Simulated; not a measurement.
# NiMn3N, PBE +U: a self-consistent calculation at fixed positions

Program: an electronic-structure code (development build), plane waves with its own PAW datasets. The cell is a slab in vacuum. It was generated, and needn't be a real material.

## Input

Lengths are in Å, energies in eV and positions fractional. Keys for the starting density, mixing and convergence are left out.

```yaml
crystal:
  lattice:
    - [3.893262, 0.0, 0.0]
    - [-0.009735, -3.898875, 0.0]
    - [0.0, 0.0, 19.12677519]
  atoms:
    - { symbol: Ni, position: [0.988383, 0.985692, 0.44868011], spin: 2.0 }
    - { symbol: Mn, position: [0.475683, 0.502532, 0.4444032], spin: 4.5 }
    - { symbol: Mn, position: [0.496062, 0.006002, 0.5540273], spin: 4.5 }
    - { symbol: Mn, position: [0.04072, 0.489554, 0.55559681], spin: -4.5 }
    - { symbol: "N", position: [0.492342, 0.502713, 0.55476652] }
kpoints:
  mp_grid: { grid: [5, 5, 1], shift: [0.0, 0.0, 0.0] }
magnetization:
  spin_polarized: true
scf:
  occupations: { method: fermi_dirac }
hamiltonian:
  pseudopotentials: { kind: paw }
  xc: pbe
  hubbard:
    projectors: all-electron-ortho-atomic
    sites: [{ species: Mn, l: d, u_eff: 1.4 }]
efield:
  axis: 3
  dipole_correction: true
basis:
  ecutwfc: 420
```

## Result

- Free energy: -17915.6195 eV per cell, -3583.1239 eV per atom (its zero depends on the PAW datasets)
- Energy extrapolated to zero smearing: -17915.5777 eV per cell
- Valence electrons: 68
- k-points at the start of the run: 13
- Spin: collinear
- Total spin moment of the cell: about 4.9 μB

Electrons near each atom are the smooth valence density's integral over a sphere (radii in Å: Ni 1.38, Mn 1.40, N 1.02). The spheres may overlap, only waves up to 11 Å⁻¹ are summed, and the values aren't ionic charges. The spin moments are the program's own, from other spheres that don't overlap.

| Atom | Electrons | Spin moment, μB |
|---|---|---|
| Ni 1 | 17.31 | 0.30 |
| Mn 2 | 14.03 | 3.78 |
| Mn 3 | 14.62 | 3.21 |
| Mn 4 | 14.80 | -2.93 |
| N 5 | 5.13 | 0.00 |

Long-wave Fourier components of the smooth valence density, as the integral over the cell of the density times exp(-iG·r), in electrons:

| h k l | d, Å | Re | Im |
|---|---|---|---|
| 0 0 1 | 19.127 | -63.4 | 0.94 |
| 0 0 2 | 9.563 | 50.8 | -1.58 |
| 0 0 3 | 6.376 | -32.7 | 1.72 |
| 0 0 4 | 4.782 | 12.5 | -1.33 |
| 0 1 0 | 3.899 | -0.68 | 0.40 |
| 1 0 0 | 3.893 | -0.91 | -4.21 |
| 0 0 5 | 3.825 | 6.57 | 0.54 |
| 0 1 1 | 3.820 | 1.32 | -2.60 |
| 0 1 -1 | 3.820 | -0.45 | 1.83 |
| 1 0 1 | 3.815 | 1.67 | 1.72 |
| 1 0 -1 | 3.815 | -0.20 | 6.10 |
| 0 1 2 | 3.610 | -1.42 | 4.49 |
| 0 1 -2 | 3.610 | 1.84 | -3.81 |
| 1 0 2 | 3.606 | -1.97 | 1.07 |

This state isn't known to be the ground state.
